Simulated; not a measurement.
# KZn17O18, r2SCAN: a self-consistent calculation at fixed positions

Program: an electronic-structure code (development build), plane waves with its own PAW datasets. The cell is a crystal's, with a point defect. It was generated, and needn't be a real material.

## Input

Lengths are in Å, energies in eV and positions fractional. Keys for the starting density, mixing and convergence are left out.

```yaml
crystal:
  lattice:
    - [9.69395251, 0.0, 0.0]
    - [-4.84697625, 8.39520914, 0.0]
    - [0.0, 0.0, 5.21857777]
  atoms:
    - { symbol: K, position: [0.111111111, 0.888888889, 0.0] }
    - { symbol: Zn, position: [0.111111111, 0.222222222, 0.0] }
    - { symbol: Zn, position: [0.111111111, 0.555555556, 0.0] }
    - { symbol: Zn, position: [0.444444444, 0.888888889, 0.0] }
    - { symbol: Zn, position: [0.444444444, 0.222222222, 0.0] }
    - { symbol: Zn, position: [0.444444444, 0.555555556, 0.0] }
    - { symbol: Zn, position: [0.777777778, 0.888888889, 0.0] }
    - { symbol: Zn, position: [0.777777778, 0.222222222, 0.0] }
    - { symbol: Zn, position: [0.777777778, 0.555555556, 0.0] }
    - { symbol: Zn, position: [0.222222222, 0.777777778, 0.5] }
    - { symbol: Zn, position: [0.222222222, 0.111111111, 0.5] }
    - { symbol: Zn, position: [0.222222222, 0.444444444, 0.5] }
    - { symbol: Zn, position: [0.555555556, 0.777777778, 0.5] }
    - { symbol: Zn, position: [0.555555556, 0.111111111, 0.5] }
    - { symbol: Zn, position: [0.555555556, 0.444444444, 0.5] }
    - { symbol: Zn, position: [0.888888889, 0.777777778, 0.5] }
    - { symbol: Zn, position: [0.888888889, 0.111111111, 0.5] }
    - { symbol: Zn, position: [0.888888889, 0.444444444, 0.5] }
    - { symbol: O, position: [0.111111111, 0.888888889, 0.383124228], spin: 0.25 }
    - { symbol: O, position: [0.111111111, 0.222222222, 0.379] }
    - { symbol: O, position: [0.111111111, 0.555555556, 0.379] }
    - { symbol: O, position: [0.444444444, 0.888888889, 0.379] }
    - { symbol: O, position: [0.444444444, 0.222222222, 0.379] }
    - { symbol: O, position: [0.444444444, 0.555555556, 0.379] }
    - { symbol: O, position: [0.777777778, 0.888888889, 0.379] }
    - { symbol: O, position: [0.777777778, 0.222222222, 0.379] }
    - { symbol: O, position: [0.777777778, 0.555555556, 0.379] }
    - { symbol: O, position: [0.223436397, 0.776563603, 0.877677763], spin: 0.25 }
    - { symbol: O, position: [0.223436397, 0.113539461, 0.877677763], spin: 0.25 }
    - { symbol: O, position: [0.222222222, 0.444444444, 0.879] }
    - { symbol: O, position: [0.555555556, 0.777777778, 0.879] }
    - { symbol: O, position: [0.555555556, 0.111111111, 0.879] }
    - { symbol: O, position: [0.555555556, 0.444444444, 0.879] }
    - { symbol: O, position: [0.886460539, 0.776563603, 0.877677763], spin: 0.25 }
    - { symbol: O, position: [0.888888889, 0.111111111, 0.879] }
    - { symbol: O, position: [0.888888889, 0.444444444, 0.879] }
kpoints:
  mp_grid: { grid: [2, 2, 4], shift: [0.0, 0.0, 0.5] }
magnetization:
  spin_polarized: true
scf:
  occupations: { method: gaussian, width: 0.0985 }
hamiltonian:
  pseudopotentials: { kind: paw }
  xc: r2scan
basis:
  ecutwfc: 500
```

## Result

- Free energy: -68318.8385 eV per cell, -1897.7455 eV per atom (its zero depends on the PAW datasets)
- Energy extrapolated to zero smearing: -68318.8141 eV per cell
- Valence electrons: 321
- k-points at the start of the run: 4
- Spin: collinear

Electrons near each atom are the smooth valence density's integral over a sphere (radii in Å: K 1.40, Zn 1.40, O 0.95). The spheres may overlap, only waves up to 11 Å⁻¹ are summed, and the values aren't ionic charges. The spin moments are the program's own, from other spheres that don't overlap.

| Atom | Electrons | Spin moment, μB |
|---|---|---|
| K 1 | 9.03 | 0.08 |
| Zn 2 | 11.87 | 0.01 |
| Zn 3 | 11.87 | 0.01 |
| Zn 4 | 11.87 | 0.01 |
| Zn 5 | 11.87 | 0.01 |
| Zn 6 | 11.85 | 0.00 |
| Zn 7 | 11.87 | 0.01 |
| Zn 8 | 11.85 | 0.00 |
| Zn 9 | 11.87 | 0.01 |
| Zn 10 | 11.88 | 0.02 |
| Zn 11 | 11.88 | 0.02 |
| Zn 12 | 11.86 | 0.00 |
| Zn 13 | 11.86 | 0.00 |
| Zn 14 | 11.87 | 0.00 |
| Zn 15 | 11.86 | 0.00 |
| Zn 16 | 11.88 | 0.02 |
| Zn 17 | 11.87 | 0.00 |
| Zn 18 | 11.87 | 0.00 |
| O 19 | 5.76 | 0.13 |
| O 20 | 5.76 | 0.01 |
| O 21 | 5.76 | 0.01 |
| O 22 | 5.76 | 0.01 |
| O 23 | 5.76 | 0.01 |
| O 24 | 5.76 | 0.00 |
| O 25 | 5.76 | 0.01 |
| O 26 | 5.76 | 0.00 |
| O 27 | 5.76 | 0.01 |
| O 28 | 5.75 | 0.17 |
| O 29 | 5.75 | 0.17 |
| O 30 | 5.75 | 0.03 |
| O 31 | 5.75 | 0.03 |
| O 32 | 5.76 | 0.00 |
| O 33 | 5.75 | 0.03 |
| O 34 | 5.75 | 0.17 |
| O 35 | 5.76 | 0.00 |
| O 36 | 5.76 | 0.00 |

Long-wave Fourier components of the smooth valence density, as its integral over the cell times exp(-iG·r), in electrons:

| h k l | d, Å | Re | Im |
|---|---|---|---|
| 0 1 0 | 8.395 | -2.46 | -1.99 |
| 1 0 0 | 8.395 | -2.46 | 1.99 |
| 1 -1 0 | 8.395 | -0.49 | 3.12 |
| 0 0 1 | 5.219 | -3.30 | 0.24 |
| 1 -2 0 | 4.847 | 1.65 | 2.86 |
| 1 1 0 | 4.847 | -3.30 | 0.00 |
| 2 -1 0 | 4.847 | 1.65 | 2.86 |
| 0 1 1 | 4.432 | -2.69 | -2.13 |
| 0 1 -1 | 4.432 | -2.52 | -2.17 |
| 1 0 1 | 4.432 | -2.52 | 2.17 |
| 1 0 -1 | 4.432 | -2.69 | 2.13 |
| 1 -1 1 | 4.432 | -0.49 | 3.39 |
| 1 -1 -1 | 4.432 | -0.62 | 3.27 |
| 0 2 0 | 4.198 | -0.80 | -3.27 |

This state isn't known to be the ground state.
